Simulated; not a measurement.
# SbKF6Li6, a composed functional: a self-consistent calculation at fixed positions

Program: an electronic-structure code (development build), plane waves with its own PAW datasets. The cell is a known structure type with other elements put in, then strained and with its atoms displaced. It was generated, and needn't be a real material.

## Input

Lengths are in Å, energies in eV and positions fractional. Keys for the starting density, mixing and convergence are left out.

```yaml
crystal:
  lattice:
    - [4.418745, 2.545846, 2.548272]
    - [-4.481268, 2.587638, 2.614723]
    - [0.004931, -5.146103, 2.594108]
  atoms:
    - { symbol: Sb, position: [0.022662, 0.01362, 0.013484] }
    - { symbol: K, position: [0.507565, 0.520126, 0.493999] }
    - { symbol: F, position: [0.265746, 0.892753, 0.27735] }
    - { symbol: F, position: [0.272367, 0.267929, 0.915249] }
    - { symbol: F, position: [0.916617, 0.280169, 0.281332] }
    - { symbol: F, position: [0.724884, 0.067157, 0.728065] }
    - { symbol: F, position: [0.086495, 0.725462, 0.711441] }
    - { symbol: F, position: [0.734399, 0.738009, 0.092097] }
    - { symbol: Li, position: [0.672657, 0.351454, 0.009956] }
    - { symbol: Li, position: [0.98504, 0.674712, 0.34155] }
    - { symbol: Li, position: [0.368431, 0.024476, 0.658359] }
    - { symbol: Li, position: [0.342865, 0.655098, 0.999581] }
    - { symbol: Li, position: [0.999105, 0.343227, 0.665329] }
    - { symbol: Li, position: [0.653342, 0.999284, 0.356231] }
kpoints:
  mp_grid: { grid: [4, 3, 4], shift: [0.0, 0.0, 0.5] }
magnetization:
  spin_polarized: false
scf:
  occupations: { method: fermi_dirac }
  lower_state_search: "off"
hamiltonian:
  pseudopotentials: { kind: paw }
  xc: { exchange: r2scan, correlation: pbe }
basis:
  ecutwfc: 500
```

## Result

- Free energy: -14135.1529 eV per cell, -1009.6538 eV per atom (its zero depends on the PAW datasets)
- Energy extrapolated to zero smearing: -14135.0844 eV per cell
- Valence electrons: 84
- k-points at the start of the run: 24
- Spin: not polarised

Electrons near each atom are the smooth valence density's integral over a sphere (radii in Å: Sb 1.40, K 1.40, F 0.96, Li 1.40). The spheres may overlap, only waves up to 11 Å⁻¹ are summed, and the values aren't ionic charges.

| Atom | Electrons |
|---|---|
| Sb 1 | 13.18 |
| K 2 | 7.91 |
| F 3 | 6.79 |
| F 4 | 6.79 |
| F 5 | 6.76 |
| F 6 | 6.77 |
| F 7 | 6.75 |
| F 8 | 6.77 |
| Li 9 | 2.91 |
| Li 10 | 3.21 |
| Li 11 | 3.07 |
| Li 12 | 2.90 |
| Li 13 | 2.93 |
| Li 14 | 2.96 |

Long-wave Fourier components of the smooth valence density, as its integral over the cell times exp(-iG·r), in electrons:

| h k l | d, Å | Re | Im |
|---|---|---|---|
| 0 1 0 | 5.510 | 12.4 | 1.06 |
| 0 0 1 | 5.478 | 10.9 | -1.55 |
| 1 0 0 | 5.417 | 12.5 | -0.97 |
| 0 1 -1 | 4.470 | 7.45 | -2.54 |
| 1 -1 0 | 4.449 | 7.99 | 0.23 |
| 1 0 -1 | 4.434 | 7.97 | -0.43 |
| 0 1 1 | 3.482 | 13.5 | -1.86 |
| 1 -1 -1 | 3.460 | 18.0 | -0.02 |
| 1 1 0 | 3.460 | 11.5 | -1.93 |
| 1 0 1 | 3.452 | 12.5 | -2.82 |
| 1 1 -1 | 3.448 | 16.7 | 0.96 |
| 1 -1 1 | 3.447 | 16.9 | -1.33 |
| 0 2 0 | 2.755 | -2.44 | -0.92 |
| 0 2 -1 | 2.746 | -14.9 | -1.89 |

This state isn't known to be the ground state.
